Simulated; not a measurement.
# TmPd2Si2, r2SCAN: a self-consistent calculation at fixed positions

Program: an electronic-structure code (development build), plane waves with its own PAW datasets. The cell is disordered. It was generated, and needn't be a real material.

## Input

Lengths are in Å, energies in eV and positions fractional. Keys for the starting density, mixing and convergence are left out.

```yaml
crystal:
  lattice:
    - [4.239155, -0.414042, 0.071948]
    - [0.044813, 3.998337, -0.066601]
    - [-0.137323, 0.957126, 5.159059]
  atoms:
    - { symbol: Tm, position: [0.911354, 0.867888, 0.808781] }
    - { symbol: Pd, position: [0.426259, 0.346479, 0.843532] }
    - { symbol: Pd, position: [0.71201, 0.389393, 0.400687] }
    - { symbol: Si, position: [0.18632, 0.214173, 0.258563] }
    - { symbol: Si, position: [0.261368, 0.686771, 0.437777] }
kpoints:
  mp_grid: { grid: [4, 5, 4], shift: [0.0, 0.5, 0.0] }
magnetization:
  spin_polarized: false
scf:
  occupations: { method: fermi_dirac }
  lower_state_search: standard
hamiltonian:
  pseudopotentials: { kind: paw }
  xc: r2scan
basis:
  ecutwfc: 500
```

## Result

- Free energy: -28173.6663 eV per cell, -5634.7333 eV per atom (its zero depends on the PAW datasets)
- Energy extrapolated to zero smearing: -28173.5018 eV per cell
- Valence electrons: 67
- k-points at the start of the run: 42
- Spin: not polarised

Electrons near each atom are the smooth valence density's integral over a sphere (radii in Å: Tm 1.40, Pd 1.40, Si 1.40). The spheres may overlap, only waves up to 11 Å⁻¹ are summed, and the values aren't ionic charges.

| Atom | Electrons |
|---|---|
| Tm 1 | 20.93 |
| Pd 2 | 17.55 |
| Pd 3 | 17.66 |
| Si 4 | 3.98 |
| Si 5 | 3.91 |

Long-wave Fourier components of the smooth valence density, as its integral over the cell times exp(-iG·r), in electrons:

| h k l | d, Å | Re | Im |
|---|---|---|---|
| 0 0 1 | 5.176 | 0.56 | 18.6 |
| 1 0 0 | 4.244 | 0.18 | 13.2 |
| 0 1 0 | 3.930 | -6.73 | -7.10 |
| 0 1 1 | 3.411 | -0.05 | 14.2 |
| 1 0 -1 | 3.303 | -0.53 | -13.6 |
| 1 0 1 | 3.261 | 3.09 | -3.37 |
| 1 -1 0 | 3.011 | 20.4 | -19.7 |
| 0 1 -1 | 2.909 | 15.4 | -5.34 |
| 1 1 0 | 2.771 | 13.2 | 18.8 |
| 1 -1 -1 | 2.770 | 12.4 | -20.5 |
| 0 0 2 | 2.588 | -11.6 | 29.3 |
| 1 1 1 | 2.560 | -30.5 | 14.5 |
| 1 -1 1 | 2.462 | 15.9 | 24.7 |
| 0 1 2 | 2.345 | -1.40 | -11.2 |

This state isn't known to be the ground state.
